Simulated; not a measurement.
# C2O10B2Na2, PBE: a self-consistent calculation at fixed positions

Program: an electronic-structure code (development build), plane waves with its own PAW datasets. The cell is a known structure type with other elements put in, then strained and with its atoms displaced. It was generated, and needn't be a real material.

## Input

Lengths are in Å, energies in eV and positions fractional. Keys for the starting density, mixing and convergence are left out.

```yaml
crystal:
  lattice:
    - [4.458531, -0.045852, -0.022856]
    - [-0.100843, 9.29482, 0.16197]
    - [-0.020559, 0.066244, 4.025211]
  atoms:
    - { symbol: C, position: [0.993199, 0.509579, 0.473401] }
    - { symbol: C, position: [0.486619, 0.001421, 0.535086] }
    - { symbol: O, position: [0.228414, 0.001049, 0.702236] }
    - { symbol: O, position: [0.741353, 0.498783, 0.323119] }
    - { symbol: O, position: [0.744872, 0.019806, 0.692908] }
    - { symbol: O, position: [0.268692, 0.505505, 0.277628] }
    - { symbol: O, position: [0.987354, 0.798522, 0.236552] }
    - { symbol: O, position: [0.495317, 0.3073, 0.76495] }
    - { symbol: O, position: [0.982926, 0.194627, 0.279896] }
    - { symbol: O, position: [0.464251, 0.693824, 0.732523] }
    - { symbol: O, position: [0.502582, 0.994137, 0.261854] }
    - { symbol: O, position: [0.011323, 0.501078, 0.750055] }
    - { symbol: B, position: [0.034003, 0.998674, 0.273654] }
    - { symbol: B, position: [0.496904, 0.494018, 0.766994] }
    - { symbol: Na, position: [0.973087, 0.245288, 0.741832] }
    - { symbol: Na, position: [0.525553, 0.764894, 0.244628] }
kpoints:
  mp_grid: { grid: [4, 2, 5], shift: [0.5, 0.5, 0.5] }
magnetization:
  spin_polarized: false
scf:
  occupations: { method: fermi_dirac }
  lower_state_search: "off"
hamiltonian:
  pseudopotentials: { kind: paw }
  xc: pbe
basis:
  ecutwfc: 420
```

## Result

- Free energy: -9438.6850 eV per cell, -589.9178 eV per atom (its zero depends on the PAW datasets)
- Energy extrapolated to zero smearing: -9438.4328 eV per cell
- Valence electrons: 92
- k-points at the start of the run: 20
- Spin: not polarised

Electrons near each atom are the smooth valence density's integral over a sphere (radii in Å: C 1.06, O 0.95, B 1.15, Na 1.40). The spheres may overlap, only waves up to 11 Å⁻¹ are summed, and the values aren't ionic charges.

| Atom | Electrons |
|---|---|
| C 1 | 6.31 |
| C 2 | 6.56 |
| O 3 | 5.81 |
| O 4 | 5.87 |
| O 5 | 5.80 |
| O 6 | 5.59 |
| O 7 | 5.35 |
| O 8 | 5.39 |
| O 9 | 5.40 |
| O 10 | 5.38 |
| O 11 | 6.23 |
| O 12 | 6.19 |
| B 13 | 2.19 |
| B 14 | 2.19 |
| Na 15 | 8.86 |
| Na 16 | 8.83 |

Long-wave Fourier components of the smooth valence density, as its integral over the cell times exp(-iG·r), in electrons:

| h k l | d, Å | Re | Im |
|---|---|---|---|
| 0 1 0 | 9.289 | 0.70 | -0.18 |
| 0 2 0 | 4.645 | 9.08 | -0.89 |
| 1 0 0 | 4.458 | -0.31 | 1.41 |
| 1 -1 0 | 4.052 | -6.46 | 14.9 |
| 0 0 1 | 4.023 | -12.7 | 0.27 |
| 1 1 0 | 3.986 | -2.57 | -13.5 |
| 0 1 1 | 3.738 | 14.5 | 0.75 |
| 0 1 -1 | 3.647 | -16.4 | 1.21 |
| 1 -2 0 | 3.250 | -0.91 | 0.03 |
| 1 2 0 | 3.183 | -0.72 | -5.36 |
| 0 3 0 | 3.096 | -2.23 | -0.87 |
| 0 2 1 | 3.093 | -7.15 | 2.39 |
| 1 0 -1 | 3.001 | -2.61 | -4.52 |
| 0 2 -1 | 2.991 | -11.9 | 1.76 |

This state isn't known to be the ground state.
